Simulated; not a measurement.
# Hg4Br4Ag4S4, a composed functional: a self-consistent calculation at fixed positions

Program: an electronic-structure code (development build), plane waves with its own PAW datasets. The cell is strained, with displaced atoms. It was generated, and needn't be a real material.

## Input

Lengths are in Å, energies in eV and positions fractional. Keys for the starting density, mixing and convergence are left out.

```yaml
crystal:
  lattice:
    - [9.635844, -0.183287, -0.225363]
    - [-0.088547, 4.670857, -0.120615]
    - [-0.220177, -0.243921, 9.314802]
  atoms:
    - { symbol: Hg, position: [0.294111, 0.516997, 0.768929] }
    - { symbol: Hg, position: [0.753043, 0.504154, 0.195354] }
    - { symbol: Br, position: [0.250632, 0.93021, 0.989139] }
    - { symbol: Br, position: [0.745476, 0.957111, 0.999372] }
    - { symbol: Br, position: [0.273494, 0.013089, 0.504286] }
    - { symbol: Br, position: [0.724767, 0.958898, 0.503927] }
    - { symbol: Ag, position: [0.06967, 0.048564, 0.188557] }
    - { symbol: Ag, position: [0.397181, 0.025399, 0.210416] }
    - { symbol: Ag, position: [0.580713, 0.020689, 0.774046] }
    - { symbol: Ag, position: [0.924499, 0.000819, 0.801921] }
    - { symbol: S, position: [0.998372, 0.466819, 0.795157] }
    - { symbol: S, position: [0.48037, 0.485919, 0.749683] }
    - { symbol: S, position: [0.522199, 0.533124, 0.265755] }
    - { symbol: S, position: [0.001643, 0.557018, 0.274883] }
    - { symbol: Hg, position: [0.994727, 0.475222, 0.528752] }
    - { symbol: Hg, position: [0.519619, 0.523864, 0.501024] }
kpoints:
  mp_grid: { grid: [2, 4, 2], shift: [0.0, 0.5, 0.5] }
magnetization:
  spin_polarized: false
scf:
  occupations: { method: fermi_dirac, width: 0.1012 }
  lower_state_search: "off"
hamiltonian:
  pseudopotentials: { kind: paw }
  xc:
    exchange: { pbe: { weight: 1.0, kappa: 0.972, mu: 0.1612 } }
    correlation: { pbe: { weight: 1.0, beta: 0.0887 } }
basis:
  ecutwfc: 420
```

## Result

- Free energy: -99523.2346 eV per cell, -6220.2022 eV per atom (its zero depends on the PAW datasets)
- Energy extrapolated to zero smearing: -99523.2343 eV per cell
- Valence electrons: 208
- k-points at the start of the run: 8
- Spin: not polarised

Electrons near each atom are the smooth valence density's integral over a sphere (radii in Å: Hg 1.40, Br 1.40, Ag 1.40, S 1.32). The spheres may overlap, only waves up to 11 Å⁻¹ are summed, and the values aren't ionic charges.

| Atom | Electrons |
|---|---|
| Hg 1 | 19.16 |
| Hg 2 | 18.59 |
| Br 3 | 6.16 |
| Br 4 | 6.12 |
| Br 5 | 6.01 |
| Br 6 | 6.05 |
| Ag 7 | 17.94 |
| Ag 8 | 17.99 |
| Ag 9 | 18.02 |
| Ag 10 | 18.11 |
| S 11 | 5.32 |
| S 12 | 6.70 |
| S 13 | 5.54 |
| S 14 | 5.31 |
| Hg 15 | 18.52 |
| Hg 16 | 18.78 |

Long-wave Fourier components of the smooth valence density, as its integral over the cell times exp(-iG·r), in electrons:

| h k l | d, Å | Re | Im |
|---|---|---|---|
| 1 0 0 | 9.622 | -4.55 | 2.20 |
| 0 0 1 | 9.297 | -9.03 | 5.82 |
| 1 0 -1 | 6.854 | 4.88 | 3.41 |
| 1 0 1 | 6.530 | 10.2 | -4.09 |
| 2 0 0 | 4.811 | 31.9 | 8.34 |
| 0 1 0 | 4.663 | 0.42 | -2.08 |
| 0 0 2 | 4.649 | -46.3 | -12.0 |
| 2 0 -1 | 4.360 | -23.1 | -1.98 |
| 1 0 -2 | 4.268 | 6.33 | 8.18 |
| 1 -1 0 | 4.264 | 6.38 | 1.78 |
| 0 1 -1 | 4.260 | 41.3 | 1.33 |
| 2 0 1 | 4.191 | -33.6 | 12.2 |
| 1 1 0 | 4.132 | 1.59 | -9.61 |
| 1 0 2 | 4.108 | 3.37 | 1.46 |

This state isn't known to be the ground state.
